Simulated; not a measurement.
# Lu2K2O2, r2SCAN: a self-consistent calculation at fixed positions

Program: an electronic-structure code (development build), plane waves with its own PAW datasets. The cell is a known structure type with other elements put in, at an estimated volume. It was generated, and needn't be a real material.

## Input

Lengths are in Å, energies in eV and positions fractional. Keys for the starting density, mixing and convergence are left out.

```yaml
crystal:
  lattice:
    - [3.799522, 0.0, 0.0]
    - [0.0, 3.799522, 0.0]
    - [0.0, 0.0, 9.048543]
  atoms:
    - { symbol: Lu, position: [0.75, 0.75, 0.38386] }
    - { symbol: Lu, position: [0.25, 0.25, 0.61614] }
    - { symbol: K, position: [0.25, 0.25, 0.17918] }
    - { symbol: K, position: [0.75, 0.75, 0.82082] }
    - { symbol: O, position: [0.75, 0.25, 0.5] }
    - { symbol: O, position: [0.25, 0.75, 0.5] }
kpoints:
  mp_grid: { grid: [5, 5, 2], shift: [0.0, 0.0, 0.0] }
magnetization:
  spin_polarized: false
scf:
  occupations: { method: fermi_dirac, width: 0.0195 }
  lower_state_search: "off"
hamiltonian:
  pseudopotentials: { kind: paw }
  xc: r2scan
basis:
  ecutwfc: 500
```

## Result

- Free energy: -33712.6033 eV per cell, -5618.7672 eV per atom (its zero depends on the PAW datasets)
- Energy extrapolated to zero smearing: -33712.5991 eV per cell
- Valence electrons: 80
- k-points at the start of the run: 12
- Spin: not polarised

Electrons near each atom are the smooth valence density's integral over a sphere (radii in Å: Lu 1.40, K 1.40, O 0.95). The spheres may overlap, only waves up to 11 Å⁻¹ are summed, and the values aren't ionic charges.

| Atom | Electrons |
|---|---|
| Lu 1 | 23.19 |
| Lu 2 | 23.19 |
| K 3 | 7.95 |
| K 4 | 7.95 |
| O 5 | 5.84 |
| O 6 | 5.84 |

Long-wave Fourier components of the smooth valence density, as its integral over the cell times exp(-iG·r), in electrons:

| h k l | d, Å | Re | Im |
|---|---|---|---|
| 0 0 1 | 9.049 | -39.8 | 0.00 |
| 0 0 2 | 4.524 | 6.77 | 0.00 |
| 0 1 1 | 3.503 | 14.8 | 0.00 |
| 0 1 -1 | 3.503 | -14.8 | 0.00 |
| 1 0 1 | 3.503 | 14.8 | 0.00 |
| 1 0 -1 | 3.503 | -14.8 | 0.00 |
| 0 0 3 | 3.016 | 0.59 | 0.00 |
| 0 1 2 | 2.910 | -41.1 | 0.00 |
| 0 1 -2 | 2.910 | 41.1 | 0.00 |
| 1 0 2 | 2.910 | -41.1 | 0.00 |
| 1 0 -2 | 2.910 | 41.1 | 0.00 |
| 1 1 0 | 2.687 | -32.8 | 0.00 |
| 1 -1 0 | 2.687 | 32.8 | 0.00 |
| 1 1 1 | 2.575 | 11.4 | 0.00 |

This state isn't known to be the ground state.
